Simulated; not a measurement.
# Mg2Co2O8Sn, r2SCAN: a self-consistent calculation at fixed positions

Program: an electronic-structure code (development build), plane waves with its own PAW datasets. The cell is a crystal's, with a point defect. It was generated, and needn't be a real material.

## Input

Lengths are in Å, energies in eV and positions fractional. Keys for the starting density, mixing and convergence are left out.

```yaml
crystal:
  lattice:
    - [5.060288, -0.008156, 0.026593]
    - [-0.009953, 6.087903, 0.00329]
    - [-0.020489, 0.002923, 5.381014]
  atoms:
    - { symbol: Mg, position: [0.013024, 0.186293, 0.249564] }
    - { symbol: Mg, position: [0.986956, 0.798543, 0.721901] }
    - { symbol: Co, position: [0.480279, 0.679991, 0.269912] }
    - { symbol: Co, position: [0.508603, 0.307574, 0.759607] }
    - { symbol: O, position: [0.236027, 0.888127, 0.058725] }
    - { symbol: O, position: [0.777762, 0.885571, 0.429749] }
    - { symbol: O, position: [0.761817, 0.110155, 0.94318] }
    - { symbol: O, position: [0.237342, 0.091979, 0.581899] }
    - { symbol: O, position: [0.250853, 0.374234, 0.110305] }
    - { symbol: O, position: [0.733179, 0.371803, 0.377133] }
    - { symbol: O, position: [0.739609, 0.615315, 0.887599] }
    - { symbol: O, position: [0.246787, 0.62215, 0.592106] }
    - { symbol: Sn, position: [0.494805, 0.112373, 0.117714] }
kpoints:
  mp_grid: { grid: [4, 3, 4], shift: [0.5, 0.5, 0.5] }
magnetization:
  spin_polarized: false
scf:
  occupations: { method: fermi_dirac }
  lower_state_search: "off"
hamiltonian:
  pseudopotentials: { kind: paw }
  xc: r2scan
total_charge: 1
basis:
  ecutwfc: 500
```

## Result

- Free energy: -24694.1955 eV per cell, -1899.5535 eV per atom (its zero depends on the PAW datasets)
- Energy extrapolated to zero smearing: -24693.9977 eV per cell
- Valence electrons: 115
- k-points at the start of the run: 24
- Spin: not polarised

Electrons near each atom are the smooth valence density's integral over a sphere (radii in Å: Mg 1.40, Co 1.39, O 0.95, Sn 1.40). The spheres may overlap, only waves up to 11 Å⁻¹ are summed, and the values aren't ionic charges.

| Atom | Electrons |
|---|---|
| Mg 1 | 9.89 |
| Mg 2 | 9.82 |
| Co 3 | 15.93 |
| Co 4 | 16.19 |
| O 5 | 5.63 |
| O 6 | 5.45 |
| O 7 | 5.93 |
| O 8 | 5.41 |
| O 9 | 5.62 |
| O 10 | 5.45 |
| O 11 | 5.37 |
| O 12 | 5.40 |
| Sn 13 | 13.65 |

Long-wave Fourier components of the smooth valence density, as its integral over the cell times exp(-iG·r), in electrons:

| h k l | d, Å | Re | Im |
|---|---|---|---|
| 0 1 0 | 6.088 | 4.43 | -7.54 |
| 0 0 1 | 5.381 | 6.28 | -8.05 |
| 1 0 0 | 5.060 | -22.1 | -1.48 |
| 0 1 1 | 4.034 | 8.22 | -13.7 |
| 0 1 -1 | 4.030 | 3.05 | -5.57 |
| 1 -1 0 | 3.898 | 9.29 | -8.02 |
| 1 1 0 | 3.885 | 12.3 | 7.31 |
| 1 0 1 | 3.689 | -10.8 | 6.27 |
| 1 0 -1 | 3.684 | -4.59 | -5.60 |
| 1 -1 1 | 3.157 | 27.2 | -1.22 |
| 1 -1 -1 | 3.156 | -39.5 | -8.30 |
| 1 1 1 | 3.153 | -35.8 | 5.10 |
| 1 1 -1 | 3.147 | 25.1 | 2.29 |
| 0 2 0 | 3.044 | -22.5 | -9.90 |

This state isn't known to be the ground state.
